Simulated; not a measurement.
# Sr2Se2O6, r2SCAN: a self-consistent calculation at fixed positions

Program: an electronic-structure code (development build), plane waves with its own PAW datasets. The cell matches entry 2213989 of the Crystallography Open Database, at 1.043 times its volume per atom.

## Input

Lengths are in Å, energies in eV and positions fractional. Keys for the starting density, mixing and convergence are left out.

```yaml
crystal:
  lattice:
    - [6.663966, 0.0, 0.0]
    - [0.0, 5.553034, 0.0]
    - [-1.352673, 0.0, 4.311363]
  atoms:
    - { symbol: Sr, position: [0.7016, 0.25, 0.3473] }
    - { symbol: Sr, position: [0.2984, 0.75, 0.6527] }
    - { symbol: Se, position: [0.1566, 0.25, 0.0639] }
    - { symbol: Se, position: [0.8434, 0.75, 0.9361] }
    - { symbol: O, position: [0.1081, 0.25, 0.6735] }
    - { symbol: O, position: [0.8919, 0.75, 0.3265] }
    - { symbol: O, position: [0.3287, 0.4855, 0.1743] }
    - { symbol: O, position: [0.6713, 0.9855, 0.8257] }
    - { symbol: O, position: [0.6713, 0.5145, 0.8257] }
    - { symbol: O, position: [0.3287, 0.0145, 0.1743] }
kpoints:
  mp_grid: { grid: [3, 3, 4], shift: [0.0, 0.0, 0.0] }
magnetization:
  spin_polarized: false
scf:
  occupations: { method: tetrahedron }
  lower_state_search: "off"
hamiltonian:
  pseudopotentials: { kind: paw }
  xc: r2scan
basis:
  ecutwfc: 500
```

## Result

- Free energy: -21482.8580 eV per cell, -2148.2858 eV per atom (its zero depends on the PAW datasets)
- Valence electrons: 88
- k-points at the start of the run: 14
- Spin: not polarised

Electrons near each atom are the smooth valence density's integral over a sphere (radii in Å: Sr 1.40, Se 1.40, O 0.95). The spheres may overlap, only waves up to 11 Å⁻¹ are summed, and the values aren't ionic charges.

| Atom | Electrons |
|---|---|
| Sr 1 | 7.96 |
| Sr 2 | 7.96 |
| Se 3 | 16.79 |
| Se 4 | 16.79 |
| O 5 | 5.77 |
| O 6 | 5.77 |
| O 7 | 5.77 |
| O 8 | 5.77 |
| O 9 | 5.77 |
| O 10 | 5.77 |

Long-wave Fourier components of the smooth valence density, as its integral over the cell times exp(-iG·r), in electrons:

| h k l | d, Å | Re | Im |
|---|---|---|---|
| 1 0 0 | 6.358 | 9.04 | 0.00 |
| 0 0 1 | 4.311 | 20.7 | 0.00 |
| 1 0 -1 | 4.200 | 15.6 | 0.00 |
| 1 1 0 | 4.183 | -17.0 | 0.00 |
| 1 -1 0 | 4.183 | 17.0 | 0.00 |
| 0 1 1 | 3.405 | -10.6 | 0.00 |
| 0 1 -1 | 3.405 | 10.6 | 0.00 |
| 1 1 -1 | 3.350 | -25.9 | 0.00 |
| 1 -1 -1 | 3.350 | 25.9 | 0.00 |
| 2 0 0 | 3.179 | -24.7 | 0.00 |
| 1 0 1 | 3.156 | -3.46 | 0.00 |
| 2 0 -1 | 3.028 | -17.7 | 0.00 |
| 0 2 0 | 2.776 | -20.4 | 0.00 |
| 2 1 0 | 2.759 | -30.4 | 0.00 |

This state isn't known to be the ground state.
